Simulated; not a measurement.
# HgSi3P4, r2SCAN: a self-consistent calculation at fixed positions

Program: an electronic-structure code (development build), plane waves with its own PAW datasets. The cell is a known structure type with other elements put in, at an estimated volume. It was generated, and needn't be a real material.

## Input

Lengths are in Å, energies in eV and positions fractional. Keys for the starting density, mixing and convergence are left out.

```yaml
crystal:
  lattice:
    - [0.0, 5.3035, 0.0]
    - [5.3035, 0.0, 0.0]
    - [2.65175, 2.65175, -5.319124]
  atoms:
    - { symbol: Hg, position: [0.0, 0.0, 0.0] }
    - { symbol: Si, position: [0.5, 0.5, 0.0] }
    - { symbol: P, position: [0.6386, 0.1242, 0.2372] }
    - { symbol: P, position: [0.8758, 0.8758, 0.7628] }
    - { symbol: P, position: [0.1242, 0.6386, 0.2372] }
    - { symbol: P, position: [0.3614, 0.3614, 0.7628] }
    - { symbol: Si, position: [0.25, 0.75, 0.5] }
    - { symbol: Si, position: [0.75, 0.25, 0.5] }
kpoints:
  mp_grid: { grid: [4, 4, 4], shift: [0.0, 0.0, 0.0] }
magnetization:
  spin_polarized: false
scf:
  occupations: { method: fermi_dirac }
  lower_state_search: "off"
hamiltonian:
  pseudopotentials: { kind: paw }
  xc: r2scan
basis:
  ecutwfc: 500
```

## Result

- Free energy: -18778.6441 eV per cell, -2347.3305 eV per atom (its zero depends on the PAW datasets)
- Energy extrapolated to zero smearing: -18778.5789 eV per cell
- Valence electrons: 52
- k-points at the start of the run: 13
- Spin: not polarised

Electrons near each atom are the smooth valence density's integral over a sphere (radii in Å: Hg 1.40, Si 1.40, P 1.39). The spheres may overlap, only waves up to 11 Å⁻¹ are summed, and the values aren't ionic charges.

| Atom | Electrons |
|---|---|
| Hg 1 | 19.48 |
| Si 2 | 3.57 |
| P 3 | 5.02 |
| P 4 | 5.02 |
| P 5 | 5.02 |
| P 6 | 5.02 |
| Si 7 | 3.48 |
| Si 8 | 3.48 |

Long-wave Fourier components of the smooth valence density, as its integral over the cell times exp(-iG·r), in electrons:

| h k l | d, Å | Re | Im |
|---|---|---|---|
| 0 0 1 | 5.319 | 15.4 | 0.00 |
| 0 1 0 | 4.746 | 14.4 | 0.00 |
| 0 1 1 | 4.746 | 14.4 | 0.00 |
| 1 0 0 | 4.746 | 14.4 | 0.00 |
| 1 0 1 | 4.746 | 14.4 | 0.00 |
| 1 1 1 | 3.750 | 12.9 | 0.00 |
| 1 -1 0 | 3.750 | 12.9 | 0.00 |
| 1 1 0 | 3.065 | 15.9 | 7.43 |
| 1 1 2 | 3.065 | 15.9 | -7.43 |
| 1 -1 1 | 3.065 | 15.9 | 7.43 |
| 1 -1 -1 | 3.065 | 15.9 | -7.43 |
| 0 1 2 | 2.948 | 11.1 | 0.00 |
| 0 1 -1 | 2.948 | 11.1 | 0.00 |
| 1 0 2 | 2.948 | 11.1 | 0.00 |

This state isn't known to be the ground state.
